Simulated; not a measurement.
# RbCoF3, r2SCAN: a self-consistent calculation at fixed positions

Program: an electronic-structure code (development build), plane waves with its own PAW datasets. The cell is a known structure type with other elements put in, at an estimated volume. It was generated, and needn't be a real material.

## Input

Lengths are in Å, energies in eV and positions fractional. Keys for the starting density, mixing and convergence are left out.

```yaml
crystal:
  lattice:
    - [-3.99745868, 0.0, 0.0]
    - [0.0, -2.91548182, 2.93633235]
    - [0.0, 2.91548182, 2.93633235]
  atoms:
    - { symbol: Rb, position: [0.0, 0.0, 0.0] }
    - { symbol: Co, position: [0.5, 0.5206, 0.5206] }
    - { symbol: F, position: [0.0, 0.4644, 0.4644] }
    - { symbol: F, position: [0.5, 0.9632, 0.4906] }
    - { symbol: F, position: [0.5, 0.4906, 0.9632] }
kpoints:
  mp_grid: { grid: [5, 4, 4], shift: [0.5, 0.5, 0.5] }
magnetization:
  spin_polarized: false
scf:
  occupations: { method: fermi_dirac }
  lower_state_search: "off"
hamiltonian:
  pseudopotentials: { kind: paw }
  xc: r2scan
basis:
  ecutwfc: 500
```

## Result

- Free energy: -10841.0323 eV per cell, -2168.2065 eV per atom (its zero depends on the PAW datasets)
- Energy extrapolated to zero smearing: -10840.9702 eV per cell
- Valence electrons: 47
- k-points at the start of the run: 18
- Spin: not polarised

Electrons near each atom are the smooth valence density's integral over a sphere (radii in Å: Rb 1.40, Co 1.39, F 0.96). The spheres may overlap, only waves up to 11 Å⁻¹ are summed, and the values aren't ionic charges.

| Atom | Electrons |
|---|---|
| Rb 1 | 7.51 |
| Co 2 | 16.92 |
| F 3 | 6.74 |
| F 4 | 6.76 |
| F 5 | 6.76 |

Long-wave Fourier components of the smooth valence density, as its integral over the cell times exp(-iG·r), in electrons:

| h k l | d, Å | Re | Im |
|---|---|---|---|
| 0 0 1 | 4.138 | -14.4 | 1.51 |
| 0 1 0 | 4.138 | -14.4 | 1.51 |
| 1 0 0 | 3.998 | -14.5 | 0.00 |
| 0 1 1 | 2.936 | 10.4 | -3.96 |
| 0 1 -1 | 2.916 | 11.0 | 0.00 |
| 1 0 1 | 2.875 | 10.9 | -3.71 |
| 1 0 -1 | 2.875 | 10.9 | 3.71 |
| 1 1 0 | 2.875 | 10.9 | -3.71 |
| 1 -1 0 | 2.875 | 10.9 | 3.71 |
| 1 1 1 | 2.366 | 5.51 | 7.58 |
| 1 -1 -1 | 2.366 | 5.51 | -7.58 |
| 1 1 -1 | 2.356 | 5.78 | 0.00 |
| 1 -1 1 | 2.356 | 5.78 | 0.00 |
| 0 0 2 | 2.069 | 23.2 | 1.60 |

This state isn't known to be the ground state.
